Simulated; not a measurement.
# SbNiY, PBE +U: a self-consistent calculation at fixed positions

Program: an electronic-structure code (development build), plane waves with its own PAW datasets. The cell is a known structure type with other elements put in, at an estimated volume. It was generated, and needn't be a real material.

## Input

Lengths are in Å, energies in eV and positions fractional. Keys for the starting density, mixing and convergence are left out.

```yaml
crystal:
  lattice:
    - [0.0, 3.151007, 3.151007]
    - [3.151007, 0.0, 3.151007]
    - [3.151007, 3.151007, 0.0]
  atoms:
    - { symbol: Sb, position: [0.0, 0.0, 0.0] }
    - { symbol: Ni, position: [0.25, 0.25, 0.25] }
    - { symbol: "Y", position: [0.5, 0.5, 0.5] }
kpoints:
  mp_grid: { grid: [5, 5, 5], shift: [0.0, 0.0, 0.0] }
magnetization:
  spin_polarized: false
scf:
  occupations: { method: fermi_dirac }
  lower_state_search: "off"
hamiltonian:
  pseudopotentials: { kind: paw }
  xc: pbe
  hubbard:
    projectors: all-electron-ortho-atomic
    sites: [{ species: "Y", l: d, u_eff: 2.45 }]
basis:
  ecutwfc: 420
```

## Result

- Free energy: -16173.3740 eV per cell, -5391.1247 eV per atom (its zero depends on the PAW datasets)
- Energy extrapolated to zero smearing: -16173.3694 eV per cell
- Valence electrons: 44
- k-points at the start of the run: 10
- Spin: not polarised

Electrons near each atom are the smooth valence density's integral over a sphere (radii in Å: Sb 1.40, Ni 1.38, Y 1.40). The spheres may overlap, only waves up to 11 Å⁻¹ are summed, and the values aren't ionic charges.

| Atom | Electrons |
|---|---|
| Sb 1 | 13.32 |
| Ni 2 | 17.84 |
| Y 3 | 8.99 |

Eigenvalues of the Hubbard occupation matrices (for one spin):

- Y 3 4d: 0.22 0.22 0.22 0.23 0.23

Long-wave Fourier components of the smooth valence density, as its integral over the cell times exp(-iG·r), in electrons:

| h k l | d, Å | Re | Im |
|---|---|---|---|
| 0 0 1 | 3.639 | 3.91 | -14.9 |
| 0 1 0 | 3.639 | 3.91 | -14.9 |
| 1 0 0 | 3.639 | 3.91 | -14.9 |
| 1 1 1 | 3.639 | 3.91 | 14.9 |
| 0 1 1 | 3.151 | 0.81 | 0.00 |
| 1 0 1 | 3.151 | 0.81 | 0.00 |
| 1 1 0 | 3.151 | 0.81 | 0.00 |
| 0 1 -1 | 2.228 | 21.5 | 0.00 |
| 1 0 -1 | 2.228 | 21.5 | 0.00 |
| 1 1 2 | 2.228 | 21.5 | 0.00 |
| 1 -1 0 | 2.228 | 21.5 | 0.00 |
| 1 2 1 | 2.228 | 21.5 | 0.00 |
| 2 1 1 | 2.228 | 21.5 | 0.00 |
| 0 1 2 | 1.900 | 2.90 | 9.95 |

This state isn't known to be the ground state.
